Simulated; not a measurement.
# MoFB2O6, r2SCAN: a self-consistent calculation at fixed positions

Program: an electronic-structure code (development build), plane waves with its own PAW datasets. The cell is a known structure type with other elements put in, then strained and with its atoms displaced. It was generated, and needn't be a real material.

## Input

Lengths are in Å, energies in eV and positions fractional. Keys for the starting density, mixing and convergence are left out.

```yaml
crystal:
  lattice:
    - [4.521048, -0.126135, 0.047955]
    - [-2.369761, 4.048296, -0.072555]
    - [0.12425, -2.716968, 4.889361]
  atoms:
    - { symbol: Mo, position: [0.981902, 0.999545, 0.987082] }
    - { symbol: F, position: [0.500829, 0.000411, 0.518008] }
    - { symbol: B, position: [0.277026, 0.520794, 0.735099] }
    - { symbol: B, position: [0.740871, 0.516121, 0.249735] }
    - { symbol: O, position: [0.528217, 0.51684, 0.779659] }
    - { symbol: O, position: [0.195453, 0.772036, 0.72698] }
    - { symbol: O, position: [0.960146, 0.234066, 0.743793] }
    - { symbol: O, position: [0.499754, 0.539356, 0.271782] }
    - { symbol: O, position: [0.683158, 0.211599, 0.269949] }
    - { symbol: O, position: [0.033295, 0.806302, 0.297543] }
kpoints:
  mp_grid: { grid: [5, 5, 4], shift: [0.5, 0.5, 0.0] }
magnetization:
  spin_polarized: false
scf:
  occupations: { method: methfessel_paxton, width: 0.1805 }
  lower_state_search: "off"
hamiltonian:
  pseudopotentials: { kind: paw }
  xc: r2scan
basis:
  ecutwfc: 500
```

## Result

- Free energy: -9491.1726 eV per cell, -949.1173 eV per atom (its zero depends on the PAW datasets)
- Energy extrapolated to zero smearing: -9491.1697 eV per cell
- Valence electrons: 63
- k-points at the start of the run: 51
- Spin: not polarised

Electrons near each atom are the smooth valence density's integral over a sphere (radii in Å: Mo 1.40, F 0.96, B 1.15, O 0.95). The spheres may overlap, only waves up to 11 Å⁻¹ are summed, and the values aren't ionic charges.

| Atom | Electrons |
|---|---|
| Mo 1 | 12.57 |
| F 2 | 6.52 |
| B 3 | 6.09 |
| B 4 | 7.43 |
| O 5 | 6.12 |
| O 6 | 5.80 |
| O 7 | 5.80 |
| O 8 | 6.06 |
| O 9 | 5.78 |
| O 10 | 5.92 |

Long-wave Fourier components of the smooth valence density, as its integral over the cell times exp(-iG·r), in electrons:

| h k l | d, Å | Re | Im |
|---|---|---|---|
| 0 0 1 | 4.855 | 1.03 | 1.57 |
| 0 1 -1 | 3.862 | 1.89 | -1.07 |
| 1 -1 0 | 3.849 | 3.97 | -1.41 |
| 1 0 0 | 3.716 | 2.06 | 2.09 |
| 1 -1 1 | 3.567 | 6.01 | 1.39 |
| 0 1 0 | 3.458 | 5.78 | 1.85 |
| 1 0 -1 | 3.387 | 3.61 | -2.17 |
| 0 1 -2 | 2.719 | 19.1 | 0.90 |
| 1 -1 -1 | 2.660 | 20.0 | 2.69 |
| 1 0 1 | 2.649 | 16.8 | 4.29 |
| 0 0 2 | 2.428 | -12.9 | 3.99 |
| 1 -1 2 | 2.394 | 2.55 | 6.50 |
| 1 -2 1 | 2.344 | 2.98 | -1.18 |
| 0 1 1 | 2.325 | 0.63 | -1.16 |

This state isn't known to be the ground state.
